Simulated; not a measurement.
# HgSc3B, r2SCAN: a self-consistent calculation at fixed positions

Program: an electronic-structure code (development build), plane waves with its own PAW datasets. The cell is a known structure type with other elements put in, at an estimated volume. It was generated, and needn't be a real material.

## Input

Lengths are in Å, energies in eV and positions fractional. Keys for the starting density, mixing and convergence are left out.

```yaml
crystal:
  lattice:
    - [4.487657, 0.0, 0.0]
    - [0.0, 4.487657, 0.0]
    - [0.0, 0.0, 4.487657]
  atoms:
    - { symbol: Hg, position: [0.0, 0.0, 0.0] }
    - { symbol: Sc, position: [0.0, 0.5, 0.5] }
    - { symbol: Sc, position: [0.5, 0.0, 0.5] }
    - { symbol: Sc, position: [0.5, 0.5, 0.0] }
    - { symbol: B, position: [0.5, 0.5, 0.5] }
kpoints:
  mp_grid: { grid: [4, 4, 4], shift: [0.0, 0.0, 0.0] }
magnetization:
  spin_polarized: false
scf:
  occupations: { method: methfessel_paxton, width: 0.0677 }
  lower_state_search: "off"
hamiltonian:
  pseudopotentials: { kind: paw }
  xc: r2scan
basis:
  ecutwfc: 500
```

## Result

- Free energy: -20407.5223 eV per cell, -4081.5045 eV per atom (its zero depends on the PAW datasets)
- Energy extrapolated to zero smearing: -20407.5229 eV per cell
- Valence electrons: 56
- k-points at the start of the run: 10
- Spin: not polarised

Electrons near each atom are the smooth valence density's integral over a sphere (radii in Å: Hg 1.40, Sc 1.40, B 1.15). The spheres may overlap, only waves up to 11 Å⁻¹ are summed, and the values aren't ionic charges.

| Atom | Electrons |
|---|---|
| Hg 1 | 18.72 |
| Sc 2 | 9.69 |
| Sc 3 | 9.69 |
| Sc 4 | 9.69 |
| B 5 | 3.19 |

Long-wave Fourier components of the smooth valence density, as its integral over the cell times exp(-iG·r), in electrons:

| h k l | d, Å | Re | Im |
|---|---|---|---|
| 0 0 1 | 4.488 | 5.42 | 0.00 |
| 0 1 0 | 4.488 | 5.42 | 0.00 |
| 1 0 0 | 4.488 | 5.42 | 0.00 |
| 0 1 1 | 3.173 | 8.26 | 0.00 |
| 0 1 -1 | 3.173 | 8.26 | 0.00 |
| 1 0 1 | 3.173 | 8.26 | 0.00 |
| 1 0 -1 | 3.173 | 8.26 | 0.00 |
| 1 1 0 | 3.173 | 8.26 | 0.00 |
| 1 -1 0 | 3.173 | 8.26 | 0.00 |
| 1 1 1 | 2.591 | 26.1 | 0.00 |
| 1 1 -1 | 2.591 | 26.1 | 0.00 |
| 1 -1 1 | 2.591 | 26.1 | 0.00 |
| 1 -1 -1 | 2.591 | 26.1 | 0.00 |
| 0 0 2 | 2.244 | 24.0 | 0.00 |

This state isn't known to be the ground state.
